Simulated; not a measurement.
# S8Pd4, a composed functional: a self-consistent calculation at fixed positions

Program: an electronic-structure code (development build), plane waves with its own PAW datasets. The cell is strained, with displaced atoms. It was generated, and needn't be a real material.

## Input

Lengths are in Å, energies in eV and positions fractional. Keys for the starting density, mixing and convergence are left out.

```yaml
crystal:
  lattice:
    - [5.476807, -0.007749, -0.003442]
    - [-0.007864, 5.581141, 0.059652]
    - [-0.004748, 0.081076, 7.491289]
  atoms:
    - { symbol: S, position: [0.104143, 0.122035, 0.423873] }
    - { symbol: S, position: [0.387539, 0.885285, 0.920726] }
    - { symbol: S, position: [0.618782, 0.3929, 0.589542] }
    - { symbol: S, position: [0.887781, 0.612841, 0.071809] }
    - { symbol: S, position: [0.891172, 0.883997, 0.573746] }
    - { symbol: S, position: [0.612471, 0.115367, 0.079854] }
    - { symbol: S, position: [0.392228, 0.610985, 0.420053] }
    - { symbol: S, position: [0.113602, 0.381752, 0.931773] }
    - { symbol: Pd, position: [0.001474, 0.992213, 0.000578] }
    - { symbol: Pd, position: [0.49854, 0.00277, 0.492412] }
    - { symbol: Pd, position: [0.509873, 0.49936, 0.00129] }
    - { symbol: Pd, position: [0.009491, 0.513256, 0.503872] }
kpoints:
  mp_grid: { grid: [4, 3, 3], shift: [0.5, 0.0, 0.0] }
magnetization:
  spin_polarized: false
scf:
  occupations: { method: fermi_dirac }
  lower_state_search: "off"
hamiltonian:
  pseudopotentials: { kind: paw }
  xc: { exchange: pbe, correlation: pbe }
basis:
  ecutwfc: 420
```

## Result

- Free energy: -35110.8570 eV per cell, -2925.9048 eV per atom (its zero depends on the PAW datasets)
- Energy extrapolated to zero smearing: -35110.8388 eV per cell
- Valence electrons: 120
- k-points at the start of the run: 18
- Spin: not polarised

Electrons near each atom are the smooth valence density's integral over a sphere (radii in Å: S 1.32, Pd 1.40). The spheres may overlap, only waves up to 11 Å⁻¹ are summed, and the values aren't ionic charges.

| Atom | Electrons |
|---|---|
| S 1 | 5.53 |
| S 2 | 5.48 |
| S 3 | 5.43 |
| S 4 | 5.63 |
| S 5 | 5.58 |
| S 6 | 5.49 |
| S 7 | 5.51 |
| S 8 | 5.54 |
| Pd 9 | 17.63 |
| Pd 10 | 17.49 |
| Pd 11 | 17.64 |
| Pd 12 | 17.64 |

Long-wave Fourier components of the smooth valence density, as its integral over the cell times exp(-iG·r), in electrons:

| h k l | d, Å | Re | Im |
|---|---|---|---|
| 0 0 1 | 7.490 | 0.32 | -0.51 |
| 0 1 0 | 5.580 | -0.32 | 1.56 |
| 1 0 0 | 5.477 | 0.24 | 0.06 |
| 0 1 1 | 4.522 | -0.34 | -1.57 |
| 0 1 -1 | 4.429 | 0.11 | 0.57 |
| 1 0 -1 | 4.423 | 0.00 | 0.61 |
| 1 0 1 | 4.418 | -0.34 | 2.42 |
| 1 -1 0 | 3.914 | 0.21 | -2.19 |
| 1 1 0 | 3.903 | 0.16 | 1.38 |
| 0 0 2 | 3.745 | 68.7 | 0.06 |
| 1 -1 -1 | 3.492 | 38.0 | -1.32 |
| 1 1 1 | 3.482 | 38.9 | -1.65 |
| 1 -1 1 | 3.447 | 39.1 | -1.03 |
| 1 1 -1 | 3.442 | 38.2 | -2.37 |

This state isn't known to be the ground state.
